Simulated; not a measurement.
# W2CH2, a composed functional: a self-consistent calculation at fixed positions

Program: an electronic-structure code (development build), plane waves with its own PAW datasets. The cell is a known structure type with other elements put in, at an estimated volume. It was generated, and needn't be a real material.

## Input

Lengths are in Å, energies in eV and positions fractional. Keys for the starting density, mixing and convergence are left out.

```yaml
crystal:
  lattice:
    - [-2.87170301, 0.0, 1.86392929]
    - [2.87170301, 0.0, 1.86392929]
    - [0.0, 5.13410015, 1.86392929]
  atoms:
    - { symbol: W, position: [0.10695, 0.10695, 0.272] }
    - { symbol: W, position: [0.37895, 0.37895, 0.728] }
    - { symbol: C, position: [0.99625, 0.99625, 0.0] }
    - { symbol: H, position: [0.76067, 0.98633, 0.0] }
    - { symbol: H, position: [0.98633, 0.76067, 0.0] }
kpoints:
  mp_grid: { grid: [6, 6, 4], shift: [0.0, 0.0, 0.0] }
magnetization:
  spin_polarized: false
scf:
  occupations: { method: fermi_dirac, width: 0.0256 }
  lower_state_search: "off"
hamiltonian:
  pseudopotentials: { kind: paw }
  xc: { exchange: { rpw86: 0.13, rpbe: 0.87 }, correlation: lyp }
basis:
  ecutwfc: 420
```

## Result

- Free energy: -21052.2899 eV per cell, -4210.4580 eV per atom (its zero depends on the PAW datasets)
- Energy extrapolated to zero smearing: -21052.2845 eV per cell
- Valence electrons: 34
- k-points at the start of the run: 47
- Spin: not polarised

Electrons near each atom are the smooth valence density's integral over a sphere (radii in Å: W 1.40, C 1.06, H 0.66). The spheres may overlap, only waves up to 11 Å⁻¹ are summed, and the values aren't ionic charges.

| Atom | Electrons |
|---|---|
| W 1 | 12.86 |
| W 2 | 12.86 |
| C 3 | 6.24 |
| H 4 | 1.38 |
| H 5 | 1.38 |

Long-wave Fourier components of the smooth valence density, as its integral over the cell times exp(-iG·r), in electrons:

| h k l | d, Å | Re | Im |
|---|---|---|---|
| 0 0 1 | 5.134 | 2.00 | 0.00 |
| 0 1 0 | 2.991 | 3.70 | -8.83 |
| 0 1 1 | 2.991 | 3.70 | -8.83 |
| 1 0 0 | 2.991 | 3.70 | -8.83 |
| 1 0 1 | 2.991 | 3.70 | -8.83 |
| 1 -1 0 | 2.872 | 16.7 | 0.00 |
| 0 0 2 | 2.567 | -8.15 | 0.00 |
| 1 -1 1 | 2.506 | 0.90 | 0.00 |
| 1 -1 -1 | 2.506 | 0.90 | 0.00 |
| 0 1 2 | 2.309 | 2.06 | 9.04 |
| 0 1 -1 | 2.309 | 2.06 | 9.04 |
| 1 0 2 | 2.309 | 2.06 | 9.04 |
| 1 0 -1 | 2.309 | 2.06 | 9.04 |
| 1 -1 2 | 1.914 | -5.28 | 0.00 |

This state isn't known to be the ground state.
